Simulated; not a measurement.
# BaNd2NiO5, PBE: a self-consistent calculation at fixed positions

Program: an electronic-structure code (development build), plane waves with its own PAW datasets. The cell is strained, with displaced atoms. It was generated, and needn't be a real material.

## Input

Lengths are in Å, energies in eV and positions fractional. Keys for the starting density, mixing and convergence are left out.

```yaml
crystal:
  lattice:
    - [0.032959, 5.939135, -0.025738]
    - [3.894432, 0.021275, -0.009794]
    - [1.978594, 3.005476, -5.766539]
  atoms:
    - { symbol: Ba, position: [0.015539, 0.028192, 0.982422] }
    - { symbol: Nd, position: [0.700306, 0.192252, 0.592953] }
    - { symbol: Nd, position: [0.295072, 0.823912, 0.395668] }
    - { symbol: Ni, position: [0.532573, 0.49488, 0.979491] }
    - { symbol: O, position: [0.120144, 0.344665, 0.30188] }
    - { symbol: O, position: [0.615441, 0.388141, 0.268812] }
    - { symbol: O, position: [0.883074, 0.635859, 0.728683] }
    - { symbol: O, position: [0.380625, 0.633361, 0.695632] }
    - { symbol: O, position: [0.474248, 0.953273, 0.037089] }
kpoints:
  mp_grid: { grid: [4, 5, 3], shift: [0.0, 0.5, 0.5] }
magnetization:
  spin_polarized: false
scf:
  occupations: { method: fermi_dirac }
  lower_state_search: "off"
hamiltonian:
  pseudopotentials: { kind: paw }
  xc: pbe
basis:
  ecutwfc: 420
```

## Result

- Free energy: -29295.2680 eV per cell, -3255.0298 eV per atom (its zero depends on the PAW datasets)
- Energy extrapolated to zero smearing: -29294.7231 eV per cell
- Valence electrons: 86
- k-points at the start of the run: 31
- Spin: not polarised

Electrons near each atom are the smooth valence density's integral over a sphere (radii in Å: Ba 1.40, Nd 1.40, Ni 1.38, O 0.95). The spheres may overlap, only waves up to 11 Å⁻¹ are summed, and the values aren't ionic charges.

| Atom | Electrons |
|---|---|
| Ba 1 | 7.36 |
| Nd 2 | 11.57 |
| Nd 3 | 11.81 |
| Ni 4 | 17.91 |
| O 5 | 5.62 |
| O 6 | 5.60 |
| O 7 | 5.63 |
| O 8 | 5.61 |
| O 9 | 5.74 |

Long-wave Fourier components of the smooth valence density, as its integral over the cell times exp(-iG·r), in electrons:

| h k l | d, Å | Re | Im |
|---|---|---|---|
| 0 0 1 | 5.749 | 5.91 | 0.90 |
| 1 0 1 | 5.295 | -21.7 | 3.50 |
| 1 0 0 | 5.258 | -20.9 | 1.45 |
| 0 1 1 | 3.694 | -13.1 | -2.45 |
| 0 1 0 | 3.683 | -12.1 | -0.09 |
| 1 1 1 | 3.273 | -2.55 | -2.41 |
| 1 -1 0 | 3.240 | -0.07 | -3.31 |
| 1 0 2 | 3.233 | -2.91 | 3.59 |
| 1 0 -1 | 3.207 | -2.36 | 2.63 |
| 2 0 1 | 2.969 | 16.0 | -2.92 |
| 0 0 2 | 2.874 | 8.46 | 2.18 |
| 1 1 2 | 2.855 | 23.1 | -1.11 |
| 1 1 0 | 2.833 | 21.5 | -6.27 |
| 1 -1 1 | 2.823 | 20.7 | -1.40 |

This state isn't known to be the ground state.
